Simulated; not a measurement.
# O4Cl2Cd2Bi2F, PBE: a self-consistent calculation at fixed positions

Program: an electronic-structure code (development build), plane waves with its own PAW datasets. The cell is a crystal's, with a point defect. It was generated, and needn't be a real material.

## Input

Lengths are in Å, energies in eV and positions fractional. Keys for the starting density, mixing and convergence are left out.

```yaml
crystal:
  lattice:
    - [7.967917, 0.147755, -0.018289]
    - [0.080611, 4.228433, -0.050129]
    - [-1.286039, -0.095478, 6.017762]
  atoms:
    - { symbol: O, position: [0.877222, 0.253198, 0.526821] }
    - { symbol: O, position: [0.134015, 0.779597, 0.446205] }
    - { symbol: O, position: [0.391181, 0.267577, 0.514377] }
    - { symbol: O, position: [0.648574, 0.81281, 0.451998] }
    - { symbol: Cl, position: [0.83865, 0.76128, 0.031007] }
    - { symbol: Cl, position: [0.184197, 0.267708, 0.93596] }
    - { symbol: Cd, position: [0.918538, 0.675017, 0.602083] }
    - { symbol: Cd, position: [0.069482, 0.261, 0.350774] }
    - { symbol: Bi, position: [0.622468, 0.282687, 0.328984] }
    - { symbol: Bi, position: [0.374842, 0.706453, 0.697629] }
    - { symbol: F, position: [0.581726, 0.209985, 0.793064] }
kpoints:
  mp_grid: { grid: [3, 4, 3], shift: [0.0, 0.5, 0.5] }
magnetization:
  spin_polarized: true
scf:
  occupations: { method: fermi_dirac, width: 0.076 }
hamiltonian:
  pseudopotentials: { kind: paw }
  xc: pbe
total_charge: 1
basis:
  ecutwfc: 420
```

## Result

- Free energy: -46542.3455 eV per cell, -4231.1223 eV per atom (its zero depends on the PAW datasets)
- Energy extrapolated to zero smearing: -46542.2884 eV per cell
- Valence electrons: 114
- k-points at the start of the run: 18
- Spin: collinear
- Total spin moment of the cell: about 1.7 μB

Electrons near each atom are the smooth valence density's integral over a sphere (radii in Å: O 0.95, Cl 1.28, Cd 1.40, Bi 1.40, F 0.96). The spheres may overlap, only waves up to 11 Å⁻¹ are summed, and the values aren't ionic charges. The spin moments are the program's own, from other spheres that don't overlap.

| Atom | Electrons | Spin moment, μB |
|---|---|---|
| O 1 | 5.75 | 0.11 |
| O 2 | 5.59 | 0.10 |
| O 3 | 5.49 | 0.49 |
| O 4 | 5.56 | 0.24 |
| Cl 5 | 6.05 | 0.17 |
| Cl 6 | 6.10 | 0.05 |
| Cd 7 | 19.06 | 0.04 |
| Cd 8 | 18.74 | 0.02 |
| Bi 9 | 12.66 | 0.01 |
| Bi 10 | 12.52 | 0.00 |
| F 11 | 6.53 | 0.36 |

Long-wave Fourier components of the smooth valence density, as its integral over the cell times exp(-iG·r), in electrons:

| h k l | d, Å | Re | Im |
|---|---|---|---|
| 1 0 0 | 7.785 | 14.3 | 4.76 |
| 0 0 1 | 6.013 | -43.1 | 2.62 |
| 1 0 -1 | 5.333 | -14.5 | 5.64 |
| 1 0 1 | 4.338 | -8.49 | -11.9 |
| 0 1 0 | 4.225 | -9.55 | -8.27 |
| 2 0 0 | 3.893 | 15.2 | -3.02 |
| 1 1 0 | 3.764 | -10.2 | 4.83 |
| 1 -1 0 | 3.665 | -0.46 | -4.55 |
| 2 0 -1 | 3.635 | 16.1 | -2.51 |
| 0 1 -1 | 3.496 | 29.2 | 2.57 |
| 0 1 1 | 3.419 | -17.3 | -4.44 |
| 1 1 -1 | 3.383 | 11.6 | 0.93 |
| 1 -1 -1 | 3.245 | -2.43 | 9.90 |
| 1 1 1 | 3.028 | -7.98 | 1.23 |

This state isn't known to be the ground state.
